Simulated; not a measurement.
# S6Lu4, PBEsol: a self-consistent calculation at fixed positions

Program: an electronic-structure code (development build), plane waves with its own PAW datasets. The cell matches entry 1537314 of the Crystallography Open Database, at 1.030 times its volume per atom.

## Input

Lengths are in Å, energies in eV and positions fractional. Keys for the starting density, mixing and convergence are left out.

```yaml
crystal:
  lattice:
    - [3.174216, -2.167735, -5.607086]
    - [-3.174216, 6.011531, 0.0]
    - [4.105405, 2.167735, 5.607086]
  atoms:
    - { symbol: S, position: [0.5, 0.95, 0.75] }
    - { symbol: S, position: [0.8, 0.55, 0.75] }
    - { symbol: S, position: [0.2, 0.25, 0.75] }
    - { symbol: S, position: [0.5, 0.05, 0.25] }
    - { symbol: S, position: [0.2, 0.45, 0.25] }
    - { symbol: S, position: [0.8, 0.75, 0.25] }
    - { symbol: Lu, position: [0.7, 0.35, 0.05] }
    - { symbol: Lu, position: [0.3, 0.15, 0.45] }
    - { symbol: Lu, position: [0.3, 0.65, 0.95] }
    - { symbol: Lu, position: [0.7, 0.85, 0.55] }
kpoints:
  mp_grid: { grid: [4, 3, 3], shift: [0.5, 0.0, 0.5] }
magnetization:
  spin_polarized: false
scf:
  occupations: { method: methfessel_paxton, width: 0.0586 }
  lower_state_search: "off"
hamiltonian:
  pseudopotentials: { kind: paw }
  xc: pbesol
basis:
  ecutwfc: 420
```

## Result

- Free energy: -63775.3962 eV per cell, -6377.5396 eV per atom (its zero depends on the PAW datasets)
- Energy extrapolated to zero smearing: -63775.3962 eV per cell
- Valence electrons: 136
- k-points at the start of the run: 18
- Spin: not polarised

Electrons near each atom are the smooth valence density's integral over a sphere (radii in Å: S 1.32, Lu 1.40). The spheres may overlap, only waves up to 11 Å⁻¹ are summed, and the values aren't ionic charges.

| Atom | Electrons |
|---|---|
| S 1 | 5.40 |
| S 2 | 5.40 |
| S 3 | 5.40 |
| S 4 | 5.40 |
| S 5 | 5.40 |
| S 6 | 5.40 |
| Lu 7 | 22.82 |
| Lu 8 | 22.82 |
| Lu 9 | 22.82 |
| Lu 10 | 22.82 |

Long-wave Fourier components of the smooth valence density, as its integral over the cell times exp(-iG·r), in electrons:

| h k l | d, Å | Re | Im |
|---|---|---|---|
| 1 0 0 | 4.958 | -29.6 | 0.00 |
| 0 1 -1 | 4.958 | -29.6 | 0.00 |
| 1 -1 -1 | 4.958 | -29.6 | 0.00 |
| 1 -1 1 | 3.624 | -58.2 | 0.00 |
| 0 1 1 | 3.624 | -58.2 | 0.00 |
| 1 0 -2 | 3.624 | -58.2 | 0.00 |
| 1 1 -1 | 3.399 | 64.0 | 0.00 |
| 2 -1 -1 | 3.399 | 64.0 | 0.00 |
| 1 -2 0 | 3.399 | 64.0 | 0.00 |
| 0 0 2 | 3.066 | 39.7 | 0.00 |
| 1 1 0 | 2.973 | -13.1 | 0.00 |
| 1 1 -2 | 2.973 | 13.1 | 0.00 |
| 2 -1 0 | 2.973 | 13.1 | 0.00 |
| 2 -1 -2 | 2.973 | -13.1 | 0.00 |

This state isn't known to be the ground state.
